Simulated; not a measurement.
# Pb4Ru4Cl4, PBE: a self-consistent calculation at fixed positions

Program: an electronic-structure code (development build), plane waves with its own PAW datasets. The cell is a known structure type with other elements put in, at an estimated volume. It was generated, and needn't be a real material.

## Input

Lengths are in Å, energies in eV and positions fractional. Keys for the starting density, mixing and convergence are left out.

```yaml
crystal:
  lattice:
    - [4.20268589, 0.0, 7.40864632]
    - [0.0, 4.20268589, 0.0]
    - [4.20268589, 0.0, -7.40864632]
  atoms:
    - { symbol: Pb, position: [0.104, 0.5, 0.896] }
    - { symbol: Pb, position: [0.604, 0.5, 0.396] }
    - { symbol: Pb, position: [0.146, 0.0, 0.354] }
    - { symbol: Pb, position: [0.646, 0.0, 0.854] }
    - { symbol: Ru, position: [0.325, 0.5, 0.675] }
    - { symbol: Ru, position: [0.825, 0.5, 0.175] }
    - { symbol: Ru, position: [0.425, 0.0, 0.075] }
    - { symbol: Ru, position: [0.925, 0.0, 0.575] }
    - { symbol: Cl, position: [0.0, 0.0, 0.0] }
    - { symbol: Cl, position: [0.5, 0.0, 0.5] }
    - { symbol: Cl, position: [0.25, 0.5, 0.25] }
    - { symbol: Cl, position: [0.75, 0.5, 0.75] }
kpoints:
  mp_grid: { grid: [3, 4, 3], shift: [0.5, 0.0, 0.5] }
magnetization:
  spin_polarized: false
scf:
  occupations: { method: fermi_dirac }
hamiltonian:
  pseudopotentials: { kind: paw }
  xc: pbe
basis:
  ecutwfc: 420
```

## Result

- Free energy: -75440.9704 eV per cell, -6286.7475 eV per atom (its zero depends on the PAW datasets)
- Energy extrapolated to zero smearing: -75440.5155 eV per cell
- Valence electrons: 148
- k-points at the start of the run: 12
- Spin: not polarised

Electrons near each atom are the smooth valence density's integral over a sphere (radii in Å: Pb 1.40, Ru 1.40, Cl 1.28). The spheres may overlap, only waves up to 11 Å⁻¹ are summed, and the values aren't ionic charges.

| Atom | Electrons |
|---|---|
| Pb 1 | 12.07 |
| Pb 2 | 12.07 |
| Pb 3 | 12.07 |
| Pb 4 | 12.07 |
| Ru 5 | 14.63 |
| Ru 6 | 14.63 |
| Ru 7 | 14.63 |
| Ru 8 | 14.63 |
| Cl 9 | 6.43 |
| Cl 10 | 6.43 |
| Cl 11 | 6.43 |
| Cl 12 | 6.43 |

Long-wave Fourier components of the smooth valence density, as its integral over the cell times exp(-iG·r), in electrons:

| h k l | d, Å | Re | Im |
|---|---|---|---|
| 1 0 -1 | 7.409 | 3.18 | 0.00 |
| 2 0 -2 | 3.704 | -27.3 | 0.00 |
| 0 0 2 | 3.655 | 0.00 | -2.00 |
| 1 1 -1 | 3.655 | 0.00 | -2.01 |
| 1 -1 -1 | 3.655 | 0.00 | -2.01 |
| 2 0 0 | 3.655 | 0.00 | 2.00 |
| 1 1 1 | 2.972 | -53.8 | 0.00 |
| 1 -1 1 | 2.972 | -53.8 | 0.00 |
| 1 0 -3 | 2.779 | 0.00 | -47.9 |
| 2 1 -2 | 2.779 | 0.00 | 47.9 |
| 2 -1 -2 | 2.779 | 0.00 | 47.9 |
| 3 0 -1 | 2.779 | 0.00 | -47.9 |
| 0 1 2 | 2.758 | 26.1 | 0.00 |
| 0 1 -2 | 2.758 | 26.1 | 0.00 |

This state isn't known to be the ground state.
